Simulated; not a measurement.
# Ba2F2Zn2Sb2, a composed functional: a self-consistent calculation at fixed positions

Program: an electronic-structure code (development build), plane waves with its own PAW datasets. The cell is strained, with displaced atoms. It was generated, and needn't be a real material.

## Input

Lengths are in Å, energies in eV and positions fractional. Keys for the starting density, mixing and convergence are left out.

```yaml
crystal:
  lattice:
    - [4.39038, 0.000748, 0.010762]
    - [0.000748, 4.360508, 5.6e-05]
    - [0.023713, 0.000123, 9.556255]
  atoms:
    - { symbol: Ba, position: [0.74994, 0.69669, 0.319492] }
    - { symbol: Ba, position: [0.237858, 0.307795, 0.636479] }
    - { symbol: F, position: [0.24314, 0.700337, 0.480878] }
    - { symbol: F, position: [0.73004, 0.25402, 0.499475] }
    - { symbol: Zn, position: [0.262829, 0.768996, 0.000264] }
    - { symbol: Zn, position: [0.682482, 0.27827, 0.984089] }
    - { symbol: Sb, position: [0.233923, 0.308358, 0.15463] }
    - { symbol: Sb, position: [0.808936, 0.769861, 0.818363] }
kpoints:
  mp_grid: { grid: [4, 4, 2], shift: [0.0, 0.0, 0.0] }
magnetization:
  spin_polarized: false
scf:
  occupations: { method: fermi_dirac, width: 0.0168 }
  lower_state_search: "off"
hamiltonian:
  pseudopotentials: { kind: paw }
  xc:
    exchange: { pbe: { weight: 1.0, kappa: 0.618, mu: 0.2047 } }
    correlation: { pbe: { weight: 1.0, beta: 0.0711 } }
basis:
  ecutwfc: 420
```

## Result

- Free energy: -33024.3732 eV per cell, -4128.0467 eV per atom (its zero depends on the PAW datasets)
- Energy extrapolated to zero smearing: -33024.3732 eV per cell
- Valence electrons: 88
- k-points at the start of the run: 20
- Spin: not polarised

Electrons near each atom are the smooth valence density's integral over a sphere (radii in Å: Ba 1.40, F 0.96, Zn 1.40, Sb 1.40). The spheres may overlap, only waves up to 11 Å⁻¹ are summed, and the values aren't ionic charges.

| Atom | Electrons |
|---|---|
| Ba 1 | 7.41 |
| Ba 2 | 7.46 |
| F 3 | 6.72 |
| F 4 | 6.69 |
| Zn 5 | 11.32 |
| Zn 6 | 11.26 |
| Sb 7 | 13.37 |
| Sb 8 | 13.25 |

Long-wave Fourier components of the smooth valence density, as its integral over the cell times exp(-iG·r), in electrons:

| h k l | d, Å | Re | Im |
|---|---|---|---|
| 0 0 1 | 9.556 | 13.6 | 0.17 |
| 0 0 2 | 4.778 | 15.8 | 0.07 |
| 1 0 0 | 4.390 | 0.35 | -1.60 |
| 0 1 0 | 4.361 | -9.30 | 0.47 |
| 1 0 1 | 3.997 | -13.4 | 1.03 |
| 1 0 -1 | 3.982 | 9.08 | -4.13 |
| 0 1 1 | 3.967 | -6.75 | 5.06 |
| 0 1 -1 | 3.967 | 10.3 | -4.33 |
| 1 0 2 | 3.241 | -30.0 | -4.30 |
| 1 0 -2 | 3.225 | 15.2 | -5.76 |
| 0 1 2 | 3.221 | -22.1 | -1.20 |
| 0 1 -2 | 3.221 | 20.4 | -8.60 |
| 0 0 3 | 3.185 | -5.22 | -1.18 |
| 1 1 0 | 3.094 | 3.75 | 9.54 |

This state isn't known to be the ground state.
